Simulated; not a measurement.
# Er4Ge8Ni3Co, PBE: a self-consistent calculation at fixed positions

Program: an electronic-structure code (development build), plane waves with its own PAW datasets. The cell is a crystal's, with a point defect. It was generated, and needn't be a real material.

## Input

Lengths are in Å, energies in eV and positions fractional. Keys for the starting density, mixing and convergence are left out.

```yaml
crystal:
  lattice:
    - [-0.016023, 8.326474, 0.047184]
    - [4.05025, -0.007819, 0.008282]
    - [2.001269, 4.115275, -7.834347]
  atoms:
    - { symbol: Er, position: [0.70968, 0.221702, 0.572394] }
    - { symbol: Er, position: [0.303372, 0.790058, 0.395182] }
    - { symbol: Er, position: [0.266378, 0.954338, 0.02675] }
    - { symbol: Er, position: [0.754675, 0.982094, 0.009778] }
    - { symbol: Ge, position: [0.363527, 0.212473, 0.587832] }
    - { symbol: Ge, position: [0.039461, 0.187821, 0.605279] }
    - { symbol: Ge, position: [0.637887, 0.812698, 0.376975] }
    - { symbol: Ge, position: [0.946848, 0.785626, 0.402532] }
    - { symbol: Ge, position: [0.913171, 0.436958, 0.135056] }
    - { symbol: Ge, position: [0.104283, 0.535862, 0.833656] }
    - { symbol: Ge, position: [0.595738, 0.603725, 0.831212] }
    - { symbol: Ge, position: [0.441069, 0.371421, 0.173862] }
    - { symbol: Ni, position: [0.58596, 0.301049, 0.281183] }
    - { symbol: Co, position: [0.107283, 0.307115, 0.290845] }
    - { symbol: Ni, position: [0.420678, 0.664048, 0.712341] }
    - { symbol: Ni, position: [0.882181, 0.630199, 0.724928] }
kpoints:
  mp_grid: { grid: [3, 5, 3], shift: [0.0, 0.5, 0.5] }
magnetization:
  spin_polarized: false
scf:
  occupations: { method: fermi_dirac }
  lower_state_search: "off"
hamiltonian:
  pseudopotentials: { kind: paw }
  xc: pbe
basis:
  ecutwfc: 420
```

## Result

- Free energy: -105354.9850 eV per cell, -6584.6866 eV per atom (its zero depends on the PAW datasets)
- Energy extrapolated to zero smearing: -105353.8795 eV per cell
- Valence electrons: 271
- k-points at the start of the run: 23
- Spin: not polarised

Electrons near each atom are the smooth valence density's integral over a sphere (radii in Å: Er 1.40, Ge 1.40, Ni 1.38, Co 1.39). The spheres may overlap, only waves up to 11 Å⁻¹ are summed, and the values aren't ionic charges.

| Atom | Electrons |
|---|---|
| Er 1 | 20.24 |
| Er 2 | 20.34 |
| Er 3 | 19.99 |
| Er 4 | 20.07 |
| Ge 5 | 13.19 |
| Ge 6 | 13.17 |
| Ge 7 | 13.42 |
| Ge 8 | 13.25 |
| Ge 9 | 13.10 |
| Ge 10 | 13.03 |
| Ge 11 | 13.46 |
| Ge 12 | 14.10 |
| Ni 13 | 18.91 |
| Co 14 | 16.95 |
| Ni 15 | 18.04 |
| Ni 16 | 18.10 |

Long-wave Fourier components of the smooth valence density, as its integral over the cell times exp(-iG·r), in electrons:

| h k l | d, Å | Re | Im |
|---|---|---|---|
| 0 0 1 | 7.862 | -22.1 | -7.52 |
| 1 0 0 | 7.393 | -11.2 | 5.33 |
| 1 0 1 | 7.324 | -4.70 | 7.34 |
| 1 0 -1 | 4.458 | 12.1 | -4.68 |
| 1 0 2 | 4.413 | 14.3 | 2.20 |
| 2 0 1 | 4.163 | -32.9 | 1.76 |
| 0 0 2 | 3.931 | -14.5 | -3.60 |
| 0 1 0 | 3.926 | -11.8 | -0.26 |
| 0 1 1 | 3.918 | -23.7 | -7.25 |
| 2 0 0 | 3.696 | -5.87 | 5.20 |
| 2 0 2 | 3.662 | -16.3 | 9.99 |
| 1 -1 0 | 3.648 | -11.6 | -0.95 |
| 1 1 1 | 3.637 | -0.74 | -3.27 |
| 1 1 0 | 3.311 | 2.06 | -4.60 |

This state isn't known to be the ground state.
